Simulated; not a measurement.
# Sn2Rb4Au7, PBE: a self-consistent calculation at fixed positions

Program: an electronic-structure code (development build), plane waves with its own PAW datasets. The cell matches entry 7209423 of the Crystallography Open Database, at 0.972 times its volume per atom.

## Input

Lengths are in Å, energies in eV and positions fractional. Keys for the starting density, mixing and convergence are left out.

```yaml
crystal:
  lattice:
    - [6.737753, 0.0, 0.0]
    - [-3.368877, 5.835067, 0.0]
    - [-3.368877, 1.945022, 9.606495]
  atoms:
    - { symbol: Sn, position: [0.4507, 0.5493, 0.3521] }
    - { symbol: Sn, position: [0.5493, 0.4507, 0.6479] }
    - { symbol: Rb, position: [0.8122, 0.1878, 0.4366] }
    - { symbol: Rb, position: [0.1878, 0.8122, 0.5634] }
    - { symbol: Au, position: [0.0, 0.0, 0.0] }
    - { symbol: Au, position: [0.7867, 0.2133, 0.7688] }
    - { symbol: Au, position: [0.7867, 0.8046, 0.7688] }
    - { symbol: Au, position: [0.1954, 0.2133, 0.7688] }
    - { symbol: Au, position: [0.2133, 0.7867, 0.2312] }
    - { symbol: Au, position: [0.8046, 0.7867, 0.2312] }
    - { symbol: Au, position: [0.2133, 0.1954, 0.2312] }
    - { symbol: Rb, position: [0.6848, 0.3152, 0.0544] }
    - { symbol: Rb, position: [0.3152, 0.6848, 0.9456] }
kpoints:
  mp_grid: { grid: [3, 3, 2], shift: [0.0, 0.0, 0.5] }
magnetization:
  spin_polarized: false
scf:
  occupations: { method: fermi_dirac }
  lower_state_search: "off"
hamiltonian:
  pseudopotentials: { kind: paw }
  xc: pbe
basis:
  ecutwfc: 420
```

## Result

- Free energy: -117167.4681 eV per cell, -9012.8822 eV per atom (its zero depends on the PAW datasets)
- Energy extrapolated to zero smearing: -117167.4161 eV per cell
- Valence electrons: 197
- k-points at the start of the run: 6
- Spin: not polarised

Electrons near each atom are the smooth valence density's integral over a sphere (radii in Å: Sn 1.40, Rb 1.40, Au 1.40). The spheres may overlap, only waves up to 11 Å⁻¹ are summed, and the values aren't ionic charges.

| Atom | Electrons |
|---|---|
| Sn 1 | 12.46 |
| Sn 2 | 12.46 |
| Rb 3 | 7.46 |
| Rb 4 | 7.46 |
| Au 5 | 17.92 |
| Au 6 | 17.92 |
| Au 7 | 17.92 |
| Au 8 | 17.92 |
| Au 9 | 17.92 |
| Au 10 | 17.92 |
| Au 11 | 17.92 |
| Rb 12 | 7.46 |
| Rb 13 | 7.46 |

Long-wave Fourier components of the smooth valence density, as its integral over the cell times exp(-iG·r), in electrons:

| h k l | d, Å | Re | Im |
|---|---|---|---|
| 0 0 1 | 9.607 | 15.5 | 0.00 |
| 1 0 0 | 5.719 | 19.9 | 0.00 |
| 0 1 0 | 5.719 | 19.9 | 0.00 |
| 1 -1 -1 | 5.719 | 19.9 | 0.00 |
| 1 0 -1 | 5.409 | 51.8 | 0.00 |
| 0 1 1 | 5.409 | 51.8 | 0.00 |
| 1 -1 0 | 5.409 | 51.8 | 0.00 |
| 0 0 2 | 4.803 | -63.2 | 0.00 |
| 0 1 -1 | 4.535 | -6.16 | 0.00 |
| 1 0 1 | 4.535 | -6.16 | 0.00 |
| 1 -1 -2 | 4.535 | -6.18 | 0.00 |
| 1 -1 1 | 4.101 | -1.03 | 0.00 |
| 0 1 2 | 4.101 | -1.02 | 0.00 |
| 1 0 -2 | 4.101 | -1.02 | 0.00 |

This state isn't known to be the ground state.
